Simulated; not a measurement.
# W2Al2B2, r2SCAN: a self-consistent calculation at fixed positions

Program: an electronic-structure code (development build), plane waves with its own PAW datasets. The cell matches entry 4343329 of the Crystallography Open Database, at 1.025 times its volume per atom.

## Input

Lengths are in Å, energies in eV and positions fractional. Keys for the starting density, mixing and convergence are left out.

```yaml
crystal:
  lattice:
    - [1.61403605, 7.01043973, 0.0]
    - [1.61403605, -7.01043973, 0.0]
    - [0.0, 0.0, -3.12764856]
  atoms:
    - { symbol: W, position: [0.91002, 0.08998, 0.75] }
    - { symbol: W, position: [0.08998, 0.91002, 0.25] }
    - { symbol: Al, position: [0.30058, 0.69942, 0.25] }
    - { symbol: Al, position: [0.69942, 0.30058, 0.75] }
    - { symbol: B, position: [0.4645, 0.5355, 0.25] }
    - { symbol: B, position: [0.5355, 0.4645, 0.75] }
kpoints:
  mp_grid: { grid: [6, 6, 6], shift: [0.0, 0.0, 0.0] }
magnetization:
  spin_polarized: false
scf:
  occupations: { method: fermi_dirac }
  lower_state_search: "off"
hamiltonian:
  pseudopotentials: { kind: paw }
  xc: r2scan
basis:
  ecutwfc: 500
```

## Result

- Free energy: -22190.4719 eV per cell, -3698.4120 eV per atom (its zero depends on the PAW datasets)
- Energy extrapolated to zero smearing: -22190.4549 eV per cell
- Valence electrons: 40
- k-points at the start of the run: 52
- Spin: not polarised

Electrons near each atom are the smooth valence density's integral over a sphere (radii in Å: W 1.40, Al 1.40, B 1.15). The spheres may overlap, only waves up to 11 Å⁻¹ are summed, and the values aren't ionic charges.

| Atom | Electrons |
|---|---|
| W 1 | 12.72 |
| W 2 | 12.72 |
| Al 3 | 2.55 |
| Al 4 | 2.55 |
| B 5 | 3.27 |
| B 6 | 3.27 |

Long-wave Fourier components of the smooth valence density, as its integral over the cell times exp(-iG·r), in electrons:

| h k l | d, Å | Re | Im |
|---|---|---|---|
| 1 -1 0 | 7.010 | 11.5 | 0.00 |
| 2 -2 0 | 3.505 | -8.40 | 0.00 |
| 1 0 0 | 3.146 | 9.87 | 0.00 |
| 0 1 0 | 3.146 | 9.87 | 0.00 |
| 1 -1 1 | 2.856 | -11.0 | 0.00 |
| 1 -1 -1 | 2.856 | 11.0 | 0.00 |
| 1 -2 0 | 2.656 | -2.93 | 0.00 |
| 2 -1 0 | 2.656 | -2.93 | 0.00 |
| 3 -3 0 | 2.337 | -9.49 | 0.00 |
| 2 -2 1 | 2.334 | -6.66 | 0.00 |
| 2 -2 -1 | 2.334 | 6.66 | 0.00 |
| 1 0 1 | 2.218 | -5.33 | 0.00 |
| 1 0 -1 | 2.218 | 5.33 | 0.00 |
| 0 1 1 | 2.218 | 5.33 | 0.00 |

This state isn't known to be the ground state.
